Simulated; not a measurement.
# ZrC12, PBE: a self-consistent calculation at fixed positions

Program: an electronic-structure code (development build), plane waves with its own PAW datasets. The cell is a known structure type with other elements put in, then strained and with its atoms displaced. It was generated, and needn't be a real material.

## Input

Lengths are in Å, energies in eV and positions fractional. Keys for the starting density, mixing and convergence are left out.

```yaml
crystal:
  lattice:
    - [-0.217241, 3.877787, 3.857352]
    - [3.631907, -0.12735, 3.767461]
    - [3.689832, 3.845821, -0.185274]
  atoms:
    - { symbol: Zr, position: [0.901276, 0.053826, 0.035395] }
    - { symbol: C, position: [0.846921, 0.565651, 0.521614] }
    - { symbol: C, position: [0.836019, 0.479196, 0.114231] }
    - { symbol: C, position: [0.488697, 0.845078, 0.149805] }
    - { symbol: C, position: [0.521974, 0.864798, 0.510636] }
    - { symbol: C, position: [0.180834, 0.534891, 0.515731] }
    - { symbol: C, position: [0.491345, 0.176234, 0.508163] }
    - { symbol: C, position: [0.519026, 0.136665, 0.81249] }
    - { symbol: C, position: [0.175865, 0.468025, 0.859386] }
    - { symbol: C, position: [0.141837, 0.841725, 0.505752] }
    - { symbol: C, position: [0.495541, 0.562018, 0.849886] }
    - { symbol: C, position: [0.516362, 0.497384, 0.133224] }
    - { symbol: C, position: [0.869965, 0.185623, 0.448018] }
kpoints:
  mp_grid: { grid: [4, 4, 4], shift: [0.0, 0.5, 0.0] }
magnetization:
  spin_polarized: false
scf:
  occupations: { method: fermi_dirac }
  lower_state_search: "off"
hamiltonian:
  pseudopotentials: { kind: paw }
  xc: pbe
basis:
  ecutwfc: 420
```

## Result

- Free energy: -7164.9302 eV per cell, -551.1485 eV per atom (its zero depends on the PAW datasets)
- Energy extrapolated to zero smearing: -7164.8566 eV per cell
- Valence electrons: 60
- k-points at the start of the run: 32
- Spin: not polarised

Electrons near each atom are the smooth valence density's integral over a sphere (radii in Å: Zr 1.40, C 1.06). The spheres may overlap, only waves up to 11 Å⁻¹ are summed, and the values aren't ionic charges.

| Atom | Electrons |
|---|---|
| Zr 1 | 9.94 |
| C 2 | 3.61 |
| C 3 | 3.87 |
| C 4 | 3.59 |
| C 5 | 3.84 |
| C 6 | 4.08 |
| C 7 | 4.02 |
| C 8 | 3.76 |
| C 9 | 3.72 |
| C 10 | 3.88 |
| C 11 | 3.93 |
| C 12 | 4.21 |
| C 13 | 3.62 |

Long-wave Fourier components of the smooth valence density, as its integral over the cell times exp(-iG·r), in electrons:

| h k l | d, Å | Re | Im |
|---|---|---|---|
| 1 0 0 | 4.595 | -1.52 | 5.10 |
| 0 0 1 | 4.540 | 1.08 | -0.75 |
| 0 1 0 | 4.447 | 0.05 | -1.30 |
| 1 1 1 | 4.256 | 1.54 | -5.06 |
| 1 0 1 | 3.922 | 5.73 | 2.58 |
| 1 1 0 | 3.896 | 5.72 | 1.63 |
| 0 1 1 | 3.760 | 2.11 | -5.30 |
| 1 0 -1 | 2.809 | -3.37 | 5.48 |
| 0 1 -1 | 2.802 | -0.64 | -0.78 |
| 1 -1 0 | 2.774 | -2.94 | 4.92 |
| 2 1 1 | 2.728 | -2.77 | 6.00 |
| 1 1 2 | 2.658 | -0.76 | 0.42 |
| 1 2 1 | 2.613 | -1.82 | 2.96 |
| 1 1 -1 | 2.400 | 8.93 | 1.55 |

This state isn't known to be the ground state.
